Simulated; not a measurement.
# Ni2Ti2Ag6, PBE: a self-consistent calculation at fixed positions

Program: an electronic-structure code (development build), plane waves with its own PAW datasets. The cell is a known structure type with other elements put in, at an estimated volume. It was generated, and needn't be a real material.

## Input

Lengths are in Å, energies in eV and positions fractional. Keys for the starting density, mixing and convergence are left out.

```yaml
crystal:
  lattice:
    - [2.857242, -1.991017, -5.098564]
    - [0.0, 3.482515, -5.098564]
    - [3.814124, 1.991017, 5.098564]
  atoms:
    - { symbol: Ni, position: [0.353, 0.353, 0.059] }
    - { symbol: Ni, position: [0.647, 0.647, 0.941] }
    - { symbol: Ti, position: [0.142, 0.142, 0.426] }
    - { symbol: Ti, position: [0.858, 0.858, 0.574] }
    - { symbol: Ag, position: [0.555, 0.945, 0.75] }
    - { symbol: Ag, position: [0.25, 0.555, 0.75] }
    - { symbol: Ag, position: [0.945, 0.25, 0.75] }
    - { symbol: Ag, position: [0.445, 0.055, 0.25] }
    - { symbol: Ag, position: [0.75, 0.445, 0.25] }
    - { symbol: Ag, position: [0.055, 0.75, 0.25] }
kpoints:
  mp_grid: { grid: [4, 4, 3], shift: [0.5, 0.5, 0.0] }
magnetization:
  spin_polarized: false
scf:
  occupations: { method: fermi_dirac, width: 0.1264 }
  lower_state_search: "off"
hamiltonian:
  pseudopotentials: { kind: paw }
  xc: pbe
basis:
  ecutwfc: 420
```

## Result

- Free energy: -62213.1167 eV per cell, -6221.3117 eV per atom (its zero depends on the PAW datasets)
- Energy extrapolated to zero smearing: -62212.8637 eV per cell
- Valence electrons: 174
- k-points at the start of the run: 24
- Spin: not polarised

Electrons near each atom are the smooth valence density's integral over a sphere (radii in Å: Ni 1.38, Ti 1.40, Ag 1.40). The spheres may overlap, only waves up to 11 Å⁻¹ are summed, and the values aren't ionic charges.

| Atom | Electrons |
|---|---|
| Ni 1 | 17.71 |
| Ni 2 | 17.71 |
| Ti 3 | 11.21 |
| Ti 4 | 11.21 |
| Ag 5 | 18.23 |
| Ag 6 | 18.23 |
| Ag 7 | 18.23 |
| Ag 8 | 18.23 |
| Ag 9 | 18.23 |
| Ag 10 | 18.23 |

Long-wave Fourier components of the smooth valence density, as its integral over the cell times exp(-iG·r), in electrons:

| h k l | d, Å | Re | Im |
|---|---|---|---|
| 0 0 1 | 5.639 | 12.5 | 0.00 |
| 1 0 0 | 5.099 | -7.26 | 0.00 |
| 0 1 0 | 5.099 | -7.26 | 0.00 |
| 1 1 -1 | 5.099 | -7.27 | 0.00 |
| 1 0 -1 | 4.520 | -22.6 | 0.00 |
| 1 1 0 | 4.520 | -22.6 | 0.00 |
| 0 1 -1 | 4.520 | -22.6 | 0.00 |
| 0 1 1 | 3.317 | -29.7 | 0.00 |
| 1 0 1 | 3.317 | -29.7 | 0.00 |
| 1 1 -2 | 3.317 | -29.7 | 0.00 |
| 1 -1 0 | 3.087 | 5.16 | 0.00 |
| 2 1 -1 | 3.087 | 5.16 | 0.00 |
| 1 2 -1 | 3.087 | 5.16 | 0.00 |
| 1 0 -2 | 2.859 | -0.99 | 0.00 |

This state isn't known to be the ground state.
